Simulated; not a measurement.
# Zn2Sc2, PBE: a self-consistent calculation at fixed positions

Program: an electronic-structure code (development build), plane waves with its own PAW datasets. The cell is strained, with displaced atoms. It was generated, and needn't be a real material.

## Input

Lengths are in Å, energies in eV and positions fractional. Keys for the starting density, mixing and convergence are left out.

```yaml
crystal:
  lattice:
    - [6.601037, 0.000595, -0.01145]
    - [0.000297, 3.299854, -0.009483]
    - [-0.005725, -0.009483, 3.303695]
  atoms:
    - { symbol: Zn, position: [0.251589, 0.479815, 0.509904] }
    - { symbol: Zn, position: [0.745066, 0.487003, 0.491318] }
    - { symbol: Sc, position: [0.00089, 0.969137, 0.02784] }
    - { symbol: Sc, position: [0.497385, 0.985874, 5.4e-05] }
kpoints:
  mp_grid: { grid: [3, 6, 5], shift: [0.5, 0.5, 0.5] }
magnetization:
  spin_polarized: false
scf:
  occupations: { method: fermi_dirac }
  lower_state_search: "off"
hamiltonian:
  pseudopotentials: { kind: paw }
  xc: pbe
basis:
  ecutwfc: 420
```

## Result

- Free energy: -10911.1793 eV per cell, -2727.7948 eV per atom (its zero depends on the PAW datasets)
- Energy extrapolated to zero smearing: -10911.1217 eV per cell
- Valence electrons: 46
- k-points at the start of the run: 45
- Spin: not polarised

Electrons near each atom are the smooth valence density's integral over a sphere (radii in Å: Zn 1.40, Sc 1.40). The spheres may overlap, only waves up to 11 Å⁻¹ are summed, and the values aren't ionic charges.

| Atom | Electrons |
|---|---|
| Zn 1 | 11.40 |
| Zn 2 | 11.38 |
| Sc 3 | 9.50 |
| Sc 4 | 9.51 |

Long-wave Fourier components of the smooth valence density, as its integral over the cell times exp(-iG·r), in electrons:

| h k l | d, Å | Re | Im |
|---|---|---|---|
| 1 0 0 | 6.601 | -0.45 | -0.22 |
| 0 0 1 | 3.304 | -4.28 | -1.13 |
| 2 0 0 | 3.300 | -4.19 | -0.23 |
| 0 1 0 | 3.300 | -4.26 | 0.07 |
| 1 0 -1 | 2.958 | -0.73 | 0.94 |
| 1 1 0 | 2.952 | -0.12 | 0.51 |
| 1 -1 0 | 2.951 | 0.61 | -0.85 |
| 1 0 1 | 2.950 | 1.22 | -1.21 |
| 0 1 -1 | 2.341 | 23.7 | 3.75 |
| 2 0 -1 | 2.339 | 24.1 | 1.32 |
| 2 1 0 | 2.334 | 23.9 | 3.27 |
| 2 -1 0 | 2.333 | 23.9 | -2.46 |
| 2 0 1 | 2.331 | 23.9 | -0.50 |
| 0 1 1 | 2.328 | 24.0 | 1.96 |

This state isn't known to be the ground state.
